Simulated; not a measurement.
# Sb2PbTe2S2, PBE: a self-consistent calculation at fixed positions

Program: an electronic-structure code (development build), plane waves with its own PAW datasets. The cell is a known structure type with other elements put in, at an estimated volume. It was generated, and needn't be a real material.

## Input

Lengths are in Å, energies in eV and positions fractional. Keys for the starting density, mixing and convergence are left out.

```yaml
crystal:
  lattice:
    - [2.109609, 3.653945, 0.0]
    - [-2.109609, 3.653945, 0.0]
    - [0.0, -2.435963, 13.310442]
  atoms:
    - { symbol: Sb, position: [0.58139, 0.58139, 0.74417] }
    - { symbol: Sb, position: [0.41861, 0.41861, 0.25583] }
    - { symbol: Pb, position: [0.0, 0.0, 0.0] }
    - { symbol: Te, position: [0.87066, 0.87066, 0.61198] }
    - { symbol: Te, position: [0.12934, 0.12934, 0.38802] }
    - { symbol: S, position: [0.29134, 0.29134, 0.87402] }
    - { symbol: S, position: [0.70866, 0.70866, 0.12598] }
kpoints:
  mp_grid: { grid: [5, 5, 2], shift: [0.0, 0.0, 0.5] }
magnetization:
  spin_polarized: false
scf:
  occupations: { method: gaussian, width: 0.0314 }
  lower_state_search: "off"
hamiltonian:
  pseudopotentials: { kind: paw }
  xc: pbe
basis:
  ecutwfc: 420
```

## Result

- Free energy: -40641.3578 eV per cell, -5805.9083 eV per atom (its zero depends on the PAW datasets)
- Energy extrapolated to zero smearing: -40641.3578 eV per cell
- Valence electrons: 88
- k-points at the start of the run: 15
- Spin: not polarised

Electrons near each atom are the smooth valence density's integral over a sphere (radii in Å: Sb 1.40, Pb 1.40, Te 1.40, S 1.32). The spheres may overlap, only waves up to 11 Å⁻¹ are summed, and the values aren't ionic charges.

| Atom | Electrons |
|---|---|
| Sb 1 | 12.86 |
| Sb 2 | 12.86 |
| Pb 3 | 11.86 |
| Te 4 | 14.03 |
| Te 5 | 14.03 |
| S 6 | 5.21 |
| S 7 | 5.21 |

Long-wave Fourier components of the smooth valence density, as its integral over the cell times exp(-iG·r), in electrons:

| h k l | d, Å | Re | Im |
|---|---|---|---|
| 0 0 1 | 13.310 | -3.13 | 0.00 |
| 0 0 2 | 6.655 | -9.68 | 0.00 |
| 0 0 3 | 4.437 | 19.1 | 0.00 |
| 0 1 0 | 3.639 | 4.35 | 0.00 |
| 1 1 -1 | 3.639 | 4.35 | 0.00 |
| 1 0 0 | 3.639 | 4.35 | 0.00 |
| 0 1 -1 | 3.594 | 12.1 | 0.00 |
| 1 1 0 | 3.594 | 12.1 | 0.00 |
| 1 0 -1 | 3.594 | 12.1 | 0.00 |
| 0 1 1 | 3.431 | -17.9 | 0.00 |
| 1 1 -2 | 3.431 | -17.9 | 0.00 |
| 1 0 1 | 3.431 | -17.9 | 0.00 |
| 0 0 4 | 3.328 | 1.50 | 0.00 |
| 1 1 1 | 3.323 | 5.76 | 0.00 |

This state isn't known to be the ground state.
